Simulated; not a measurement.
# Li2In2O4, a composed functional: a self-consistent calculation at fixed positions

Program: an electronic-structure code (development build), plane waves with its own PAW datasets. The cell is a known structure type with other elements put in, then strained and with its atoms displaced. It was generated, and needn't be a real material.

## Input

Lengths are in Å, energies in eV and positions fractional. Keys for the starting density, mixing and convergence are left out.

```yaml
crystal:
  lattice:
    - [5.129359, -0.078293, -0.016772]
    - [-0.048009, 3.131876, -0.037324]
    - [-0.021072, -0.076476, 6.497421]
  atoms:
    - { symbol: Li, position: [0.267709, 0.261783, 0.091682] }
    - { symbol: Li, position: [0.739619, 0.738889, 0.925231] }
    - { symbol: In, position: [0.224845, 0.265921, 0.614269] }
    - { symbol: In, position: [0.769759, 0.784584, 0.370994] }
    - { symbol: O, position: [0.759556, 0.279058, 0.150033] }
    - { symbol: O, position: [0.251202, 0.745107, 0.866889] }
    - { symbol: O, position: [0.744496, 0.288116, 0.597459] }
    - { symbol: O, position: [0.277317, 0.791249, 0.392744] }
kpoints:
  mp_grid: { grid: [2, 4, 2], shift: [0, 0, 0] }
magnetization:
  spin_polarized: false
scf:
  occupations: { method: fermi_dirac }
hamiltonian:
  pseudopotentials: { kind: paw }
  xc:
    exchange: pbe
    correlation: pbe
    exx: { coeff: 0.357, omega: 0.315 }
basis:
  ecutwfc: 420
```

## Result

The hybrid ran on the mesh above. Its free energy and density were then corrected to a 4×6×3 mesh, by adding the change that a PBE run showed between the two meshes.

- Free energy: -13886.7284 eV per cell, -1735.8410 eV per atom (its zero depends on the PAW datasets)
- Valence electrons: 56
- k-points at the start of the run: 12
- Spin: not polarised

Electrons near each atom are the smooth valence density's integral over a sphere (radii in Å: Li 1.40, In 1.40, O 0.95). The spheres may overlap, only waves up to 11 Å⁻¹ are summed, and the values aren't ionic charges.

| Atom | Electrons |
|---|---|
| Li 1 | 2.65 |
| Li 2 | 2.63 |
| In 3 | 11.43 |
| In 4 | 11.56 |
| O 5 | 5.69 |
| O 6 | 5.61 |
| O 7 | 5.65 |
| O 8 | 5.67 |

Long-wave Fourier components of the smooth valence density, as the integral over the cell of the density times exp(-iG·r), in electrons:

| h k l | d, Å | Re | Im |
|---|---|---|---|
| 0 0 1 | 6.496 | -13.6 | -1.63 |
| 1 0 0 | 5.128 | 1.64 | 0.12 |
| 1 0 -1 | 4.039 | -13.6 | -0.42 |
| 1 0 1 | 4.011 | 11.2 | 0.30 |
| 0 0 2 | 3.248 | 3.33 | 0.25 |
| 0 1 0 | 3.130 | -0.30 | -0.10 |
| 0 1 -1 | 2.846 | -7.63 | 3.54 |
| 0 1 1 | 2.794 | 4.82 | -1.11 |
| 1 0 -2 | 2.753 | -0.06 | -0.33 |
| 1 0 2 | 2.735 | -0.57 | -2.31 |
| 1 -1 0 | 2.709 | 0.19 | 0.44 |
| 1 1 0 | 2.636 | -0.44 | -1.54 |
| 2 0 0 | 2.564 | -31.8 | 1.36 |
| 1 -1 1 | 2.515 | -5.71 | -0.92 |

This state isn't known to be the ground state.
